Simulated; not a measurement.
# CoRhSb2S2, HSE06: a self-consistent calculation at fixed positions

Program: an electronic-structure code (development build), plane waves with its own PAW datasets. The cell is a crystal's, with a point defect. It was generated, and needn't be a real material.

## Input

Lengths are in Å, energies in eV and positions fractional. Keys for the starting density, mixing and convergence are left out.

```yaml
crystal:
  lattice:
    - [4.638148, -0.040711, 0.019187]
    - [-0.04889, 5.505372, 0.146385]
    - [0.014206, 0.090252, 3.683881]
  atoms:
    - { symbol: Co, position: [0.279129, 0.969859, 0.040644], spin: 3.0 }
    - { symbol: Rh, position: [0.72937, 0.505603, 0.510507], spin: 1.0 }
    - { symbol: Sb, position: [0.058221, 0.392626, 0.047205] }
    - { symbol: Sb, position: [0.952092, 0.858111, 0.456367] }
    - { symbol: S, position: [0.499188, 0.639425, 0.983214] }
    - { symbol: S, position: [0.573566, 0.117188, 0.521195] }
kpoints:
  mp_grid: { grid: [4, 4, 5], shift: [0, 0, 0] }
magnetization:
  spin_polarized: true
scf:
  occupations: { method: gaussian, width: 0.0102 }
hamiltonian:
  pseudopotentials: { kind: paw }
  xc: hse06
total_charge: -1
basis:
  ecutwfc: 420
```

## Result

- Free energy: -26294.3728 eV per cell, -4382.3955 eV per atom (its zero depends on the PAW datasets)
- Energy extrapolated to zero smearing: -26294.3728 eV per cell
- Valence electrons: 77
- k-points at the start of the run: 42
- Spin: collinear
- Total spin moment of the cell: about 1.0 μB

Electrons near each atom are the smooth valence density's integral over a sphere (radii in Å: Co 1.39, Rh 1.40, Sb 1.40, S 1.32). The spheres may overlap, only waves up to 11 Å⁻¹ are summed, and the values aren't ionic charges. The spin moments are the program's own, from other spheres that don't overlap.

| Atom | Electrons | Spin moment, μB |
|---|---|---|
| Co 1 | 17.51 | 1.11 |
| Rh 2 | 17.57 | 0.07 |
| Sb 3 | 13.56 | -0.01 |
| Sb 4 | 14.02 | -0.04 |
| S 5 | 6.01 | 0.01 |
| S 6 | 5.82 | 0.01 |

Long-wave Fourier components of the smooth valence density, as its integral over the cell times exp(-iG·r), in electrons:

| h k l | d, Å | Re | Im |
|---|---|---|---|
| 0 1 0 | 5.500 | -0.85 | 5.80 |
| 1 0 0 | 4.638 | 9.57 | 0.25 |
| 0 0 1 | 3.680 | 0.93 | -7.64 |
| 1 -1 0 | 3.577 | -0.81 | -20.2 |
| 1 1 0 | 3.514 | -3.66 | -18.9 |
| 0 1 1 | 3.134 | 8.09 | -9.75 |
| 0 1 -1 | 2.989 | 6.40 | -3.03 |
| 1 0 1 | 2.895 | -5.54 | -33.4 |
| 1 0 -1 | 2.871 | 2.80 | -24.0 |
| 0 2 0 | 2.750 | 21.1 | 15.4 |
| 1 -1 -1 | 2.600 | -10.9 | 11.0 |
| 1 1 1 | 2.593 | -9.76 | -13.0 |
| 1 -1 1 | 2.532 | -13.8 | 11.4 |
| 1 1 -1 | 2.493 | -7.12 | -15.3 |

This state isn't known to be the ground state. A hybrid can settle in a wrong state on a partly filled d or f shell, so these values are doubtful.
